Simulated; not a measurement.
# O7As2Mg2, r2SCAN: a self-consistent calculation at fixed positions

Program: an electronic-structure code (development build), plane waves with its own PAW datasets. The cell is disordered. It was generated, and needn't be a real material.

## Input

Lengths are in Å, energies in eV and positions fractional. Keys for the starting density, mixing and convergence are left out.

```yaml
crystal:
  lattice:
    - [5.250076, 0.089438, 0.490159]
    - [-1.233807, 5.701811, -0.057905]
    - [-0.496083, 0.524101, 4.528918]
  atoms:
    - { symbol: O, position: [0.838319, 0.173885, 0.948871] }
    - { symbol: O, position: [0.649817, 0.77912, 0.951038] }
    - { symbol: O, position: [0.791587, 0.356058, 0.492596] }
    - { symbol: O, position: [0.585121, 0.140484, 0.256576] }
    - { symbol: As, position: [0.889825, 0.986553, 0.550351] }
    - { symbol: As, position: [0.062264, 0.785105, 0.124651] }
    - { symbol: O, position: [0.117419, 0.424872, 0.013343] }
    - { symbol: O, position: [0.666337, 0.447639, 0.023857] }
    - { symbol: O, position: [0.932955, 0.605538, 0.716239] }
    - { symbol: Mg, position: [0.442409, 0.63746, 0.503736] }
    - { symbol: Mg, position: [0.39794, 0.134437, 0.755393] }
kpoints:
  mp_grid: { grid: [4, 3, 4], shift: [0.0, 0.0, 0.0] }
magnetization:
  spin_polarized: false
scf:
  occupations: { method: gaussian, width: 0.0217 }
  lower_state_search: "off"
hamiltonian:
  pseudopotentials: { kind: paw }
  xc: r2scan
basis:
  ecutwfc: 500
```

## Result

- Free energy: -17536.4244 eV per cell, -1594.2204 eV per atom (its zero depends on the PAW datasets)
- Energy extrapolated to zero smearing: -17536.4233 eV per cell
- Valence electrons: 92
- k-points at the start of the run: 26
- Spin: not polarised

Electrons near each atom are the smooth valence density's integral over a sphere (radii in Å: O 0.95, As 1.40, Mg 1.40). The spheres may overlap, only waves up to 11 Å⁻¹ are summed, and the values aren't ionic charges.

| Atom | Electrons |
|---|---|
| O 1 | 5.35 |
| O 2 | 5.45 |
| O 3 | 5.36 |
| O 4 | 5.40 |
| As 5 | 13.81 |
| As 6 | 13.72 |
| O 7 | 5.34 |
| O 8 | 5.31 |
| O 9 | 5.40 |
| Mg 10 | 8.56 |
| Mg 11 | 8.71 |

Long-wave Fourier components of the smooth valence density, as the integral over the cell of the density times exp(-iG·r), in electrons:

| h k l | d, Å | Re | Im |
|---|---|---|---|
| 0 1 0 | 5.678 | 5.18 | 4.97 |
| 1 0 0 | 5.172 | 9.54 | 15.4 |
| 0 0 1 | 4.550 | 3.11 | 5.12 |
| 1 -1 0 | 4.258 | -2.08 | -5.77 |
| 0 1 1 | 3.788 | -0.45 | 2.96 |
| 1 1 0 | 3.499 | 10.1 | 12.1 |
| 1 0 1 | 3.434 | 2.63 | -6.29 |
| 1 0 -1 | 3.398 | 6.49 | -1.52 |
| 0 1 -1 | 3.353 | -10.9 | -1.18 |
| 1 -1 -1 | 3.249 | -4.58 | -16.3 |
| 1 -1 1 | 2.986 | -8.51 | -4.20 |
| 1 1 1 | 2.894 | -5.52 | -9.77 |
| 0 2 0 | 2.839 | -2.34 | -7.77 |
| 1 -2 0 | 2.722 | 7.91 | -10.8 |

This state isn't known to be the ground state.
